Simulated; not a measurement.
# Hg4Se4, a composed functional: a self-consistent calculation at fixed positions

Program: an electronic-structure code (development build), plane waves with its own PAW datasets. The cell is a known structure type with other elements put in, at an estimated volume. It was generated, and needn't be a real material.

## Input

Lengths are in Å, energies in eV and positions fractional. Keys for the starting density, mixing and convergence are left out.

```yaml
crystal:
  lattice:
    - [-3.962152, 3.962152, 3.458237]
    - [3.962152, -3.962152, 3.458237]
    - [3.962152, 3.962152, -3.458237]
  atoms:
    - { symbol: Hg, position: [0.25, 0.25, 0.0] }
    - { symbol: Hg, position: [0.75, 0.75, 0.0] }
    - { symbol: Hg, position: [0.75, 0.25, 0.5] }
    - { symbol: Hg, position: [0.25, 0.75, 0.5] }
    - { symbol: Se, position: [0.679, 0.179, 0.858] }
    - { symbol: Se, position: [0.179, 0.321, 0.5] }
    - { symbol: Se, position: [0.321, 0.821, 0.142] }
    - { symbol: Se, position: [0.821, 0.679, 0.5] }
kpoints:
  mp_grid: { grid: [4, 4, 3], shift: [0.5, 0.5, 0.5] }
magnetization:
  spin_polarized: false
scf:
  occupations: { method: gaussian, width: 0.1292 }
  lower_state_search: "off"
hamiltonian:
  pseudopotentials: { kind: paw }
  xc: { exchange: { pbe: 0.74, rpbe: 0.26 }, correlation: lda }
basis:
  ecutwfc: 420
```

## Result

- Free energy: -77681.4096 eV per cell, -9710.1762 eV per atom (its zero depends on the PAW datasets)
- Energy extrapolated to zero smearing: -77681.3768 eV per cell
- Valence electrons: 144
- k-points at the start of the run: 16
- Spin: not polarised

Electrons near each atom are the smooth valence density's integral over a sphere (radii in Å: Hg 1.40, Se 1.40). The spheres may overlap, only waves up to 11 Å⁻¹ are summed, and the values aren't ionic charges.

| Atom | Electrons |
|---|---|
| Hg 1 | 18.35 |
| Hg 2 | 18.35 |
| Hg 3 | 18.63 |
| Hg 4 | 18.63 |
| Se 5 | 14.87 |
| Se 6 | 14.87 |
| Se 7 | 14.87 |
| Se 8 | 14.87 |

Long-wave Fourier components of the smooth valence density, as its integral over the cell times exp(-iG·r), in electrons:

| h k l | d, Å | Re | Im |
|---|---|---|---|
| 0 0 1 | 5.603 | -10.5 | 0.00 |
| 1 -1 0 | 5.603 | -10.5 | 0.00 |
| 1 -1 -1 | 3.962 | 28.4 | 0.00 |
| 1 -1 1 | 3.962 | 28.4 | 0.00 |
| 1 1 -1 | 3.458 | -8.15 | 0.00 |
| 0 1 1 | 3.154 | 31.5 | 0.00 |
| 1 -2 0 | 3.154 | -31.5 | 0.00 |
| 1 -2 1 | 3.154 | 31.5 | 0.00 |
| 2 -1 -1 | 3.154 | -31.5 | 0.00 |
| 1 0 1 | 3.154 | -31.5 | 0.00 |
| 1 0 -2 | 3.154 | 31.5 | 0.00 |
| 2 -1 0 | 3.154 | 31.5 | 0.00 |
| 0 1 -2 | 3.154 | -31.5 | 0.00 |
| 0 2 -1 | 2.943 | -8.01 | 0.00 |

This state isn't known to be the ground state.
